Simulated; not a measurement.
# Ag2Ca2, HSE06 with spin-orbit coupling: a self-consistent calculation at fixed positions

Program: an electronic-structure code (development build), plane waves with its own PAW datasets. The cell matches entry 2310023 of the Crystallography Open Database, at 1.000 times its volume per atom.

## Input

Lengths are in Å, energies in eV and positions fractional. Keys for the starting density, mixing and convergence are left out.

```yaml
crystal:
  lattice:
    - [4.079498, 0.0, 0.0]
    - [2.039749, -5.739294, 0.0]
    - [0.0, 0.0, -4.649428]
  atoms:
    - { symbol: Ag, position: [0.425, 0.15, 0.0] }
    - { symbol: Ag, position: [0.575, 0.85, 0.5] }
    - { symbol: Ca, position: [0.165, 0.67, 0.0] }
    - { symbol: Ca, position: [0.835, 0.33, 0.5] }
kpoints:
  mp_grid: { grid: [3, 2, 2], shift: [0, 0, 0] }
magnetization:
  noncollinear: true
  spin_orbit: true
scf:
  occupations: { method: fermi_dirac, width: 0.0259 }
hamiltonian:
  pseudopotentials: { kind: paw_fr }
  xc: hse06
basis:
  ecutwfc: 420
```

## Result

The hybrid ran on the mesh above. Its free energy and density were then corrected to a 5×3×4 mesh, by adding the change that a PBE run showed between the two meshes.

- Free energy: -18821.6808 eV per cell, -4705.4202 eV per atom (its zero depends on the PAW datasets)
- Valence electrons: 58
- k-points at the start of the run: 8
- Spin: spinor wavefunctions, with every site's spin moment under 0.01 μB

Electrons near each atom are the smooth valence density's integral over a sphere (radii in Å: Ag 1.40, Ca 1.40). The spheres may overlap, only waves up to 11 Å⁻¹ are summed, and the values aren't ionic charges.

| Atom | Electrons |
|---|---|
| Ag 1 | 18.08 |
| Ag 2 | 18.08 |
| Ca 3 | 8.36 |
| Ca 4 | 8.36 |

Long-wave Fourier components of the smooth valence density, as its integral over the cell times exp(-iG·r), in electrons:

| h k l | d, Å | Re | Im |
|---|---|---|---|
| 0 1 0 | 5.739 | 12.0 | 0.00 |
| 1 0 0 | 3.844 | -19.4 | 0.00 |
| 1 1 0 | 3.844 | -19.5 | 0.00 |
| 0 1 1 | 3.613 | 0.00 | -11.9 |
| 0 1 -1 | 3.613 | 0.00 | -11.9 |
| 1 0 1 | 2.963 | 0.00 | -20.8 |
| 1 0 -1 | 2.963 | 0.00 | -20.8 |
| 1 1 1 | 2.963 | 0.00 | 20.8 |
| 1 1 -1 | 2.963 | 0.00 | 20.8 |
| 0 2 0 | 2.870 | -13.4 | 0.00 |
| 1 2 0 | 2.791 | -14.1 | 0.00 |
| 1 -1 0 | 2.791 | -14.1 | 0.00 |
| 0 2 1 | 2.442 | 0.00 | -27.8 |
| 0 2 -1 | 2.442 | 0.00 | -27.8 |

This state isn't known to be the ground state.
